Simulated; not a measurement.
# Pb4Hf2Se6, a composed functional: a self-consistent calculation at fixed positions

Program: an electronic-structure code (development build), plane waves with its own PAW datasets. The cell is a known structure type with other elements put in, at an estimated volume, with no exact symmetry. It was generated, and needn't be a real material.

## Input

Lengths are in Å, energies in eV and positions fractional. Keys for the starting density, mixing and convergence are left out.

```yaml
crystal:
  lattice:
    - [7.94537066, -0.04040267, -0.13372761]
    - [-0.01923035, 3.89026971, -0.04328055]
    - [-1.51205174, -0.11064739, 10.41201556]
  atoms:
    - { symbol: Pb, position: [0.065976, 0.314573, 0.643079] }
    - { symbol: Pb, position: [0.959041, 0.749412, 0.340976] }
    - { symbol: Pb, position: [0.747265, 0.219024, 0.00053] }
    - { symbol: Pb, position: [0.244188, 0.731791, 0.990652] }
    - { symbol: Hf, position: [0.410114, 0.264223, 0.343372] }
    - { symbol: Hf, position: [0.575454, 0.73652, 0.651898] }
    - { symbol: Se, position: [0.119462, 0.153655, 0.19111] }
    - { symbol: Se, position: [0.882219, 0.749577, 0.832162] }
    - { symbol: Se, position: [0.475908, 0.314212, 0.787377] }
    - { symbol: Se, position: [0.564954, 0.749634, 0.210487] }
    - { symbol: Se, position: [0.685245, 0.285959, 0.507102] }
    - { symbol: Se, position: [0.300739, 0.742343, 0.504124] }
kpoints:
  mp_grid: { grid: [3, 5, 2], shift: [0.0, 0.0, 0.0] }
magnetization:
  spin_polarized: false
scf:
  occupations: { method: gaussian, width: 0.0101 }
  lower_state_search: "off"
hamiltonian:
  pseudopotentials: { kind: paw }
  xc:
    exchange: { pbe: { weight: 1.0, kappa: 0.569, mu: 0.1152 } }
    correlation: lda
basis:
  ecutwfc: 420
```

## Result

- Free energy: -111279.5032 eV per cell, -9273.2919 eV per atom (its zero depends on the PAW datasets)
- Energy extrapolated to zero smearing: -111279.5029 eV per cell
- Valence electrons: 204
- k-points at the start of the run: 16
- Spin: not polarised

Electrons near each atom are the smooth valence density's integral over a sphere (radii in Å: Pb 1.40, Hf 1.40, Se 1.40). The spheres may overlap, only waves up to 11 Å⁻¹ are summed, and the values aren't ionic charges.

| Atom | Electrons |
|---|---|
| Pb 1 | 11.89 |
| Pb 2 | 11.97 |
| Pb 3 | 11.90 |
| Pb 4 | 11.89 |
| Hf 5 | 23.92 |
| Hf 6 | 24.12 |
| Se 7 | 15.12 |
| Se 8 | 15.02 |
| Se 9 | 15.24 |
| Se 10 | 15.03 |
| Se 11 | 15.27 |
| Se 12 | 15.28 |

Long-wave Fourier components of the smooth valence density, as its integral over the cell times exp(-iG·r), in electrons:

| h k l | d, Å | Re | Im |
|---|---|---|---|
| 0 0 1 | 10.383 | -27.5 | -0.28 |
| 1 0 0 | 7.843 | -35.3 | -0.62 |
| 1 0 -1 | 6.806 | 45.7 | 8.41 |
| 1 0 1 | 5.825 | 0.72 | 1.06 |
| 0 0 2 | 5.192 | -15.4 | 0.34 |
| 1 0 -2 | 4.689 | 3.61 | -3.86 |
| 1 0 2 | 4.041 | 12.3 | 3.48 |
| 2 0 0 | 3.922 | 20.1 | -8.61 |
| 0 1 0 | 3.889 | -7.78 | 4.39 |
| 2 0 -1 | 3.880 | -16.6 | -0.74 |
| 0 1 -1 | 3.670 | 25.1 | 16.4 |
| 0 1 1 | 3.615 | -6.05 | -11.6 |
| 1 -1 0 | 3.503 | 16.9 | -4.87 |
| 2 0 1 | 3.488 | -10.3 | 4.76 |

This state isn't known to be the ground state.
